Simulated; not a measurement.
# La2Os2Mg4, PBE: a self-consistent calculation at fixed positions

Program: an electronic-structure code (development build), plane waves with its own PAW datasets. The cell is a known structure type with other elements put in, then strained and with its atoms displaced. It was generated, and needn't be a real material.

## Input

Lengths are in Å, energies in eV and positions fractional. Keys for the starting density, mixing and convergence are left out.

```yaml
crystal:
  lattice:
    - [4.042651, -0.038454, 0.035686]
    - [2.068195, -5.165835, 0.034695]
    - [-0.070584, 0.027349, -8.404902]
  atoms:
    - { symbol: La, position: [0.437317, 0.104752, 0.737204] }
    - { symbol: La, position: [0.510398, 0.899662, 0.253318] }
    - { symbol: Os, position: [0.729444, 0.537044, 0.756111] }
    - { symbol: Os, position: [0.260498, 0.46059, 0.248369] }
    - { symbol: Mg, position: [0.144451, 0.724619, 0.9605] }
    - { symbol: Mg, position: [0.870815, 0.278947, 0.434815] }
    - { symbol: Mg, position: [0.852613, 0.319055, 0.04494] }
    - { symbol: Mg, position: [0.161532, 0.708884, 0.55987] }
kpoints:
  mp_grid: { grid: [5, 4, 2], shift: [0.5, 0.0, 0.5] }
magnetization:
  spin_polarized: false
scf:
  occupations: { method: fermi_dirac }
  lower_state_search: "off"
hamiltonian:
  pseudopotentials: { kind: paw }
  xc: pbe
basis:
  ecutwfc: 420
```

## Result

- Free energy: -42964.1205 eV per cell, -5370.5151 eV per atom (its zero depends on the PAW datasets)
- Energy extrapolated to zero smearing: -42964.0284 eV per cell
- Valence electrons: 94
- k-points at the start of the run: 20
- Spin: not polarised

Electrons near each atom are the smooth valence density's integral over a sphere (radii in Å: La 1.40, Os 1.40, Mg 1.40). The spheres may overlap, only waves up to 11 Å⁻¹ are summed, and the values aren't ionic charges.

| Atom | Electrons |
|---|---|
| La 1 | 8.34 |
| La 2 | 8.36 |
| Os 3 | 14.84 |
| Os 4 | 14.87 |
| Mg 5 | 9.11 |
| Mg 6 | 9.14 |
| Mg 7 | 9.17 |
| Mg 8 | 9.12 |

Long-wave Fourier components of the smooth valence density, as its integral over the cell times exp(-iG·r), in electrons:

| h k l | d, Å | Re | Im |
|---|---|---|---|
| 0 0 1 | 8.404 | 0.54 | -0.64 |
| 0 1 0 | 5.146 | -22.5 | 0.18 |
| 0 1 -1 | 4.401 | 5.78 | 0.75 |
| 0 1 1 | 4.376 | -10.6 | 1.35 |
| 0 0 2 | 4.202 | -11.0 | -0.18 |
| 1 1 0 | 3.786 | 5.68 | -3.49 |
| 1 0 0 | 3.739 | 6.18 | -2.74 |
| 1 1 -1 | 3.476 | -9.12 | -1.52 |
| 1 0 -1 | 3.433 | 11.5 | 2.43 |
| 1 1 1 | 3.428 | 8.81 | -0.24 |
| 1 0 1 | 3.399 | -9.83 | 0.40 |
| 0 1 -2 | 3.265 | 3.66 | 0.77 |
| 0 1 2 | 3.245 | 8.33 | 1.67 |
| 1 1 -2 | 2.839 | 19.3 | -0.38 |

This state isn't known to be the ground state.
